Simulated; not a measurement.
# S4Nb2Cl2, r2SCAN: a self-consistent calculation at fixed positions

Program: an electronic-structure code (development build), plane waves with its own PAW datasets. The system is an isolated atom, molecule or cluster in a periodic box.

## Input

Lengths are in Å, energies in eV and positions fractional. Keys for the starting density, mixing and convergence are left out.

```yaml
crystal:
  lattice:
    - [11.816269, 0.0, 0.0]
    - [0.0, 10.257402, 0.0]
    - [0.0, 0.0, 11.070978]
  atoms:
    - { symbol: S, position: [0.49597955, 0.650706887, 0.550154114] }
    - { symbol: Nb, position: [0.496613133, 0.419399755, 0.485838941], spin: 1 }
    - { symbol: Nb, position: [0.693953818, 0.579630169, 0.512306335], spin: 1 }
    - { symbol: S, position: [0.557006113, 0.52929793, 0.676375473] }
    - { symbol: S, position: [0.637625648, 0.468901413, 0.323624527] }
    - { symbol: S, position: [0.696787534, 0.349293113, 0.447376811] }
    - { symbol: Cl, position: [0.358831872, 0.528339147, 0.33420526] }
    - { symbol: Cl, position: [0.303212466, 0.405686785, 0.601026512] }
kpoints:
  mp_grid: { grid: [1, 1, 1], shift: [0.0, 0.0, 0.0] }
magnetization:
  spin_polarized: true
scf:
  occupations: { method: fermi_dirac }
hamiltonian:
  pseudopotentials: { kind: paw }
  xc: r2scan
basis:
  ecutwfc: 500
```

## Result

- Free energy: -14919.6993 eV per cell, -1864.9624 eV per atom (its zero depends on the PAW datasets)
- Energy extrapolated to zero smearing: -14919.6502 eV per cell
- Valence electrons: 64
- k-points at the start of the run: 1
- Spin: collinear
- Total spin moment of the cell: about 2.0 μB

Electrons near each atom are the smooth valence density's integral over a sphere (radii in Å: S 1.32, Nb 1.40, Cl 1.28). The spheres may overlap, only waves up to 11 Å⁻¹ are summed, and the values aren't ionic charges. The spin moments are the program's own, from other spheres that don't overlap.

| Atom | Electrons | Spin moment, μB |
|---|---|---|
| S 1 | 5.53 | -0.01 |
| Nb 2 | 11.27 | 0.24 |
| Nb 3 | 11.41 | 0.92 |
| S 4 | 5.55 | -0.01 |
| S 5 | 5.62 | -0.01 |
| S 6 | 5.64 | 0.00 |
| Cl 7 | 6.17 | -0.01 |
| Cl 8 | 6.16 | -0.02 |

Long-wave Fourier components of the smooth valence density, as its integral over the cell times exp(-iG·r), in electrons:

| h k l | d, Å | Re | Im |
|---|---|---|---|
| 1 0 0 | 11.816 | -39.6 | 10.7 |
| 0 0 1 | 11.071 | -48.6 | -2.06 |
| 0 1 0 | 10.257 | -50.9 | -2.80 |
| 1 0 1 | 8.079 | 31.9 | -9.71 |
| 1 0 -1 | 8.079 | 27.7 | -10.8 |
| 1 1 0 | 7.746 | 28.6 | -6.92 |
| 1 -1 0 | 7.746 | 34.8 | -8.50 |
| 0 1 1 | 7.524 | 35.5 | 4.90 |
| 0 1 -1 | 7.524 | 40.0 | -0.05 |
| 1 1 1 | 6.347 | -18.6 | -0.02 |
| 1 1 -1 | 6.347 | -21.6 | 12.6 |
| 1 -1 1 | 6.347 | -29.5 | 12.7 |
| 1 -1 -1 | 6.347 | -23.3 | 4.33 |
| 2 0 0 | 5.908 | 0.32 | -7.88 |

A later search on this cell and these settings reached a state 3.1 meV per atom lower, so the state above isn't the ground state.
